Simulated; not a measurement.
# H2O4In2, PBEsol: a self-consistent calculation at fixed positions

Program: an electronic-structure code (development build), plane waves with its own PAW datasets. The cell is a known structure type with other elements put in, at an estimated volume, with no exact symmetry. It was generated, and needn't be a real material.

## Input

Lengths are in Å, energies in eV and positions fractional. Keys for the starting density, mixing and convergence are left out.

```yaml
crystal:
  lattice:
    - [5.15709339, 0.05703578, -0.00457052]
    - [0.04944588, 4.36843897, 0.01211207]
    - [-0.00284177, 0.00868616, 3.18141127]
  atoms:
    - { symbol: H, position: [0.499549, 0.206202, 0.040686] }
    - { symbol: H, position: [0.028008, 0.753272, 0.489798] }
    - { symbol: O, position: [0.599797, 0.013406, 0.023487] }
    - { symbol: O, position: [0.120904, 0.984318, 0.478939] }
    - { symbol: O, position: [0.35797, 0.475808, 0.996208] }
    - { symbol: O, position: [0.877063, 0.505668, 0.533027] }
    - { symbol: In, position: [0.006675, 0.28266, 0.021649] }
    - { symbol: In, position: [0.495717, 0.756001, 0.521456] }
kpoints:
  mp_grid: { grid: [4, 4, 6], shift: [0.0, 0.0, 0.5] }
magnetization:
  spin_polarized: false
scf:
  occupations: { method: gaussian, width: 0.1933 }
  lower_state_search: "off"
hamiltonian:
  pseudopotentials: { kind: paw }
  xc: pbesol
basis:
  ecutwfc: 420
```

## Result

- Free energy: -13325.5343 eV per cell, -1665.6918 eV per atom (its zero depends on the PAW datasets)
- Energy extrapolated to zero smearing: -13325.5343 eV per cell
- Valence electrons: 52
- k-points at the start of the run: 48
- Spin: not polarised

Electrons near each atom are the smooth valence density's integral over a sphere (radii in Å: H 0.66, O 0.95, In 1.40). The spheres may overlap, only waves up to 11 Å⁻¹ are summed, and the values aren't ionic charges.

| Atom | Electrons |
|---|---|
| H 1 | 1.12 |
| H 2 | 0.84 |
| O 3 | 5.96 |
| O 4 | 5.84 |
| O 5 | 5.79 |
| O 6 | 5.83 |
| In 7 | 12.17 |
| In 8 | 11.95 |

Long-wave Fourier components of the smooth valence density, as the integral over the cell of the density times exp(-iG·r), in electrons:

| h k l | d, Å | Re | Im |
|---|---|---|---|
| 1 0 0 | 5.156 | 0.00 | -1.89 |
| 0 1 0 | 4.368 | -1.41 | -0.32 |
| 1 1 0 | 3.370 | -3.09 | -14.0 |
| 1 -1 0 | 3.296 | -2.83 | 13.6 |
| 0 0 1 | 3.181 | 0.10 | -0.41 |
| 1 0 -1 | 2.710 | 1.28 | 0.21 |
| 1 0 1 | 2.705 | 0.14 | -1.99 |
| 0 1 1 | 2.578 | -3.31 | -17.1 |
| 2 0 0 | 2.578 | 14.7 | -0.20 |
| 0 1 -1 | 2.565 | 0.35 | -13.3 |
| 1 1 1 | 2.317 | -2.03 | 10.0 |
| 1 1 -1 | 2.310 | -3.25 | 10.6 |
| 1 -1 -1 | 2.295 | -1.21 | 9.69 |
| 1 -1 1 | 2.283 | -0.63 | 9.28 |

This state isn't known to be the ground state.
